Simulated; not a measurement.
# BNS2, a composed functional: a self-consistent calculation at fixed positions

Program: an electronic-structure code (development build), plane waves with its own PAW datasets. The cell is a known structure type with other elements put in, then strained and with its atoms displaced. It was generated, and needn't be a real material.

## Input

Lengths are in Å, energies in eV and positions fractional. Keys for the starting density, mixing and convergence are left out.

```yaml
crystal:
  lattice:
    - [-1.87059, 2.932792, 3.00848]
    - [3.707342, -0.015682, -0.005938]
    - [1.84587, 2.881616, -2.972049]
  atoms:
    - { symbol: B, position: [0.603752, 0.006282, 0.564642] }
    - { symbol: "N", position: [0.116841, 0.016402, 0.139545] }
    - { symbol: S, position: [0.183193, 0.189246, 0.80791] }
    - { symbol: S, position: [0.7915, 0.810863, 0.18876] }
kpoints:
  mp_grid: { grid: [4, 6, 4], shift: [0.5, 0.0, 0.5] }
magnetization:
  spin_polarized: false
scf:
  occupations: { method: fermi_dirac, width: 0.084 }
  lower_state_search: "off"
hamiltonian:
  pseudopotentials: { kind: paw }
  xc: { exchange: r2scan, correlation: pbesol }
basis:
  ecutwfc: 500
```

## Result

- Free energy: -2351.6108 eV per cell, -587.9027 eV per atom (its zero depends on the PAW datasets)
- Energy extrapolated to zero smearing: -2351.6029 eV per cell
- Valence electrons: 20
- k-points at the start of the run: 48
- Spin: not polarised

Electrons near each atom are the smooth valence density's integral over a sphere (radii in Å: B 1.15, N 1.02, S 1.32). The spheres may overlap, only waves up to 11 Å⁻¹ are summed, and the values aren't ionic charges.

| Atom | Electrons |
|---|---|
| B 1 | 2.00 |
| N 2 | 5.97 |
| S 3 | 6.47 |
| S 4 | 6.59 |

Long-wave Fourier components of the smooth valence density, as its integral over the cell times exp(-iG·r), in electrons:

| h k l | d, Å | Re | Im |
|---|---|---|---|
| 1 0 0 | 4.192 | 3.97 | -1.36 |
| 0 0 1 | 4.141 | 3.57 | -2.24 |
| 1 -1 -1 | 3.154 | 6.48 | 0.74 |
| 0 1 0 | 3.146 | 6.84 | -0.42 |
| 1 -1 0 | 3.138 | 7.17 | -0.93 |
| 0 1 1 | 3.114 | 6.14 | -2.30 |
| 1 0 -1 | 2.987 | 0.51 | -0.07 |
| 1 0 1 | 2.907 | 5.13 | -3.79 |
| 2 -1 -1 | 2.174 | 0.12 | -1.09 |
| 1 1 0 | 2.160 | -0.38 | -1.69 |
| 0 1 -1 | 2.154 | -0.28 | 1.59 |
| 2 -1 0 | 2.152 | 1.25 | -2.58 |
| 1 -1 -2 | 2.151 | -1.09 | 2.06 |
| 1 -1 1 | 2.136 | 1.26 | -2.57 |

This state isn't known to be the ground state.
